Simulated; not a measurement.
# Se2CeRb, PBE: a self-consistent calculation at fixed positions

Program: an electronic-structure code (development build), plane waves with its own PAW datasets. The cell is strained, with displaced atoms. It was generated, and needn't be a real material.

## Input

Lengths are in Å, energies in eV and positions fractional. Keys for the starting density, mixing and convergence are left out.

```yaml
crystal:
  lattice:
    - [2.206399, 3.820062, -0.057788]
    - [-2.21015, 3.822228, -0.05968]
    - [-2.2055, 1.1529, 7.918994]
  atoms:
    - { symbol: Se, position: [0.17267, 0.57966, 0.663653] }
    - { symbol: Se, position: [0.691907, 0.517623, 0.266381] }
    - { symbol: Ce, position: [0.543299, 0.999046, 0.495112] }
    - { symbol: Rb, position: [0.990463, 0.955342, 0.00196] }
kpoints:
  mp_grid: { grid: [5, 5, 3], shift: [0.0, 0.5, 0.0] }
magnetization:
  spin_polarized: false
scf:
  occupations: { method: fermi_dirac }
  lower_state_search: "off"
hamiltonian:
  pseudopotentials: { kind: paw }
  xc: pbe
basis:
  ecutwfc: 420
```

## Result

- Free energy: -20787.1526 eV per cell, -5196.7882 eV per atom (its zero depends on the PAW datasets)
- Energy extrapolated to zero smearing: -20786.9920 eV per cell
- Valence electrons: 53
- k-points at the start of the run: 38
- Spin: not polarised

Electrons near each atom are the smooth valence density's integral over a sphere (radii in Å: Se 1.40, Ce 1.40, Rb 1.40). The spheres may overlap, only waves up to 11 Å⁻¹ are summed, and the values aren't ionic charges.

| Atom | Electrons |
|---|---|
| Se 1 | 15.20 |
| Se 2 | 15.07 |
| Ce 3 | 9.36 |
| Rb 4 | 7.48 |

Long-wave Fourier components of the smooth valence density, as its integral over the cell times exp(-iG·r), in electrons:

| h k l | d, Å | Re | Im |
|---|---|---|---|
| 0 0 1 | 7.937 | -11.8 | -2.57 |
| 0 0 2 | 3.968 | -6.32 | -8.43 |
| 1 1 0 | 3.790 | 2.32 | 3.87 |
| 0 1 1 | 3.767 | 2.07 | 0.91 |
| 1 0 0 | 3.765 | 0.71 | 2.68 |
| 0 1 0 | 3.659 | -12.0 | 8.75 |
| 1 0 -1 | 3.655 | -12.3 | -6.34 |
| 1 1 1 | 3.605 | -12.0 | -7.75 |
| 1 1 -1 | 3.261 | 30.0 | -2.02 |
| 1 0 1 | 3.195 | 26.3 | 11.8 |
| 0 1 2 | 3.195 | 29.8 | 4.24 |
| 0 1 -1 | 3.006 | 8.78 | -4.15 |
| 1 0 -2 | 3.002 | 11.9 | 1.75 |
| 1 1 2 | 2.936 | 8.42 | 7.83 |

This state isn't known to be the ground state.
